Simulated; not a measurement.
# PdHgCl6Cs2, PBE: a self-consistent calculation at fixed positions

Program: an electronic-structure code (development build), plane waves with its own PAW datasets. The cell matches entry 1534699 of the Crystallography Open Database, at 1.046 times its volume per atom.

## Input

Lengths are in Å, energies in eV and positions fractional. Keys for the starting density, mixing and convergence are left out.

```yaml
crystal:
  lattice:
    - [0.0, 7.545236, 0.0]
    - [7.545236, 0.0, 0.0]
    - [3.772618, 3.772618, -5.519839]
  atoms:
    - { symbol: Pd, position: [0.0, 0.0, 0.0] }
    - { symbol: Hg, position: [0.5, 0.5, 0.0] }
    - { symbol: Cl, position: [0.288, 0.288, 0.424] }
    - { symbol: Cl, position: [0.712, 0.712, 0.576] }
    - { symbol: Cs, position: [0.75, 0.25, 0.5] }
    - { symbol: Cs, position: [0.25, 0.75, 0.5] }
    - { symbol: Cl, position: [0.218, 0.218, 0.0] }
    - { symbol: Cl, position: [0.218, 0.782, 0.0] }
    - { symbol: Cl, position: [0.782, 0.782, 1.0] }
    - { symbol: Cl, position: [0.782, 0.218, 1.0] }
kpoints:
  mp_grid: { grid: [3, 3, 3], shift: [0.0, 0.0, 0.5] }
magnetization:
  spin_polarized: false
scf:
  occupations: { method: fermi_dirac }
  lower_state_search: "off"
hamiltonian:
  pseudopotentials: { kind: paw }
  xc: pbe
basis:
  ecutwfc: 420
```

## Result

- Free energy: -38616.6874 eV per cell, -3861.6687 eV per atom (its zero depends on the PAW datasets)
- Energy extrapolated to zero smearing: -38616.6868 eV per cell
- Valence electrons: 98
- k-points at the start of the run: 6
- Spin: not polarised

Electrons near each atom are the smooth valence density's integral over a sphere (radii in Å: Pd 1.40, Hg 1.40, Cl 1.28, Cs 1.40). The spheres may overlap, only waves up to 11 Å⁻¹ are summed, and the values aren't ionic charges.

| Atom | Electrons |
|---|---|
| Pd 1 | 17.34 |
| Hg 2 | 18.56 |
| Cl 3 | 6.21 |
| Cl 4 | 6.21 |
| Cs 5 | 6.67 |
| Cs 6 | 6.67 |
| Cl 7 | 6.23 |
| Cl 8 | 6.23 |
| Cl 9 | 6.23 |
| Cl 10 | 6.23 |

Long-wave Fourier components of the smooth valence density, as its integral over the cell times exp(-iG·r), in electrons:

| h k l | d, Å | Re | Im |
|---|---|---|---|
| 0 1 0 | 6.229 | 0.45 | 0.00 |
| 0 1 1 | 6.229 | 0.45 | 0.00 |
| 1 0 0 | 6.229 | 0.45 | 0.00 |
| 1 0 1 | 6.229 | 0.45 | 0.00 |
| 0 0 1 | 5.520 | 33.1 | 0.00 |
| 1 1 1 | 5.335 | 32.3 | 0.00 |
| 1 -1 0 | 5.335 | 32.3 | 0.00 |
| 1 1 0 | 3.836 | 29.5 | 0.00 |
| 1 1 2 | 3.836 | 29.5 | 0.00 |
| 1 -1 1 | 3.836 | 29.5 | 0.00 |
| 1 -1 -1 | 3.836 | 29.5 | 0.00 |
| 0 2 1 | 3.773 | 28.8 | 0.00 |
| 2 0 1 | 3.773 | 28.8 | 0.00 |
| 0 1 2 | 3.308 | 7.43 | 0.00 |

This state isn't known to be the ground state.
